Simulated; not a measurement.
# LaBi2O4I, r2SCAN: a self-consistent calculation at fixed positions

Program: an electronic-structure code (development build), plane waves with its own PAW datasets. The cell matches entry 1526533 of the Crystallography Open Database, at 0.995 times its volume per atom.

## Input

Lengths are in Å, energies in eV and positions fractional. Keys for the starting density, mixing and convergence are left out.

```yaml
crystal:
  lattice:
    - [3.994279, 0.0, 0.0]
    - [0.0, 3.994279, 0.0]
    - [0.0, 0.0, 9.639779]
  atoms:
    - { symbol: La, position: [0.0, 0.0, 0.0] }
    - { symbol: Bi, position: [0.5, 0.5, 0.7344] }
    - { symbol: Bi, position: [0.5, 0.5, 0.2656] }
    - { symbol: O, position: [0.5, 0.0, 0.847] }
    - { symbol: O, position: [0.0, 0.5, 0.847] }
    - { symbol: O, position: [0.5, 0.0, 0.153] }
    - { symbol: O, position: [0.0, 0.5, 0.153] }
    - { symbol: I, position: [0.0, 0.0, 0.5] }
kpoints:
  mp_grid: { grid: [5, 5, 2], shift: [0.5, 0.5, 0.0] }
magnetization:
  spin_polarized: false
scf:
  occupations: { method: fermi_dirac }
  lower_state_search: "off"
hamiltonian:
  pseudopotentials: { kind: paw }
  xc: r2scan
basis:
  ecutwfc: 500
```

## Result

- Free energy: -40895.1175 eV per cell, -5111.8897 eV per atom (its zero depends on the PAW datasets)
- Energy extrapolated to zero smearing: -40895.1175 eV per cell
- Valence electrons: 82
- k-points at the start of the run: 12
- Spin: not polarised

Electrons near each atom are the smooth valence density's integral over a sphere (radii in Å: La 1.40, Bi 1.40, O 0.95, I 1.40). The spheres may overlap, only waves up to 11 Å⁻¹ are summed, and the values aren't ionic charges.

| Atom | Electrons |
|---|---|
| La 1 | 8.24 |
| Bi 2 | 12.64 |
| Bi 3 | 12.64 |
| O 4 | 5.71 |
| O 5 | 5.71 |
| O 6 | 5.71 |
| O 7 | 5.71 |
| I 8 | 15.15 |

Long-wave Fourier components of the smooth valence density, as its integral over the cell times exp(-iG·r), in electrons:

| h k l | d, Å | Re | Im |
|---|---|---|---|
| 0 0 1 | 9.640 | 4.47 | 0.00 |
| 0 0 2 | 4.820 | -8.72 | 0.00 |
| 0 1 0 | 3.994 | -1.37 | 0.00 |
| 1 0 0 | 3.994 | -1.37 | 0.00 |
| 0 1 1 | 3.690 | -4.40 | 0.00 |
| 0 1 -1 | 3.690 | -4.40 | 0.00 |
| 1 0 1 | 3.690 | -4.40 | 0.00 |
| 1 0 -1 | 3.690 | -4.40 | 0.00 |
| 0 0 3 | 3.213 | -19.7 | 0.00 |
| 0 1 2 | 3.075 | 30.3 | 0.00 |
| 0 1 -2 | 3.075 | 30.3 | 0.00 |
| 1 0 2 | 3.075 | 30.3 | 0.00 |
| 1 0 -2 | 3.075 | 30.3 | 0.00 |
| 1 1 0 | 2.824 | 10.4 | 0.00 |

This state isn't known to be the ground state.
